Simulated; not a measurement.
# C2Rb2Pt, HSE06: a self-consistent calculation at fixed positions

Program: an electronic-structure code (development build), plane waves with its own PAW datasets. The cell is a known structure type with other elements put in, then strained and with its atoms displaced. It was generated, and needn't be a real material.

## Input

Lengths are in Å, energies in eV and positions fractional. Keys for the starting density, mixing and convergence are left out.

```yaml
crystal:
  lattice:
    - [2.661326, 4.646402, -0.068277]
    - [-2.813129, 4.734046, 0.016532]
    - [-0.083712, -0.029488, 5.257757]
  atoms:
    - { symbol: C, position: [0.994323, 0.98372, 0.367963] }
    - { symbol: C, position: [0.004288, 0.010315, 0.673098] }
    - { symbol: Rb, position: [0.340929, 0.364579, 0.280814] }
    - { symbol: Rb, position: [0.644386, 0.674792, 0.696313] }
    - { symbol: Pt, position: [0.967686, 0.045653, 0.988243] }
kpoints:
  mp_grid: { grid: [2, 2, 2], shift: [0, 0, 0] }
magnetization:
  spin_polarized: false
scf:
  occupations: { method: gaussian, width: 0.2782 }
hamiltonian:
  pseudopotentials: { kind: paw }
  xc: hse06
basis:
  ecutwfc: 420
```

## Result

The hybrid ran on the mesh above. Its free energy and density were then corrected to a 4×4×4 mesh, by adding the change that a PBE run showed between the two meshes.

- Free energy: -19563.6561 eV per cell, -3912.7312 eV per atom (its zero depends on the PAW datasets)
- Valence electrons: 44
- k-points at the start of the run: 8
- Spin: not polarised

Electrons near each atom are the smooth valence density's integral over a sphere (radii in Å: C 1.06, Rb 1.40, Pt 1.40). The spheres may overlap, only waves up to 11 Å⁻¹ are summed, and the values aren't ionic charges.

| Atom | Electrons |
|---|---|
| C 1 | 3.71 |
| C 2 | 4.21 |
| Rb 3 | 7.48 |
| Rb 4 | 7.48 |
| Pt 5 | 17.68 |

Long-wave Fourier components of the smooth valence density, as its integral over the cell times exp(-iG·r), in electrons:

| h k l | d, Å | Re | Im |
|---|---|---|---|
| 0 0 1 | 5.256 | 7.74 | 1.28 |
| 0 1 0 | 4.793 | 13.7 | -3.18 |
| 1 1 0 | 4.688 | 16.6 | -0.74 |
| 1 0 0 | 4.660 | 13.6 | 2.66 |
| 0 1 1 | 3.580 | 2.91 | -2.03 |
| 1 0 -1 | 3.545 | 18.7 | 0.94 |
| 1 1 -1 | 3.519 | 0.57 | -1.29 |
| 0 1 -1 | 3.504 | 17.3 | -6.72 |
| 1 1 1 | 3.478 | 19.6 | 0.06 |
| 1 0 1 | 3.431 | 2.57 | 2.90 |
| 1 2 0 | 2.752 | 20.1 | -4.83 |
| 1 -1 0 | 2.735 | 19.8 | 5.78 |
| 2 1 0 | 2.677 | 20.1 | 1.04 |
| 0 0 2 | 2.628 | 2.20 | 1.21 |

This state isn't known to be the ground state.
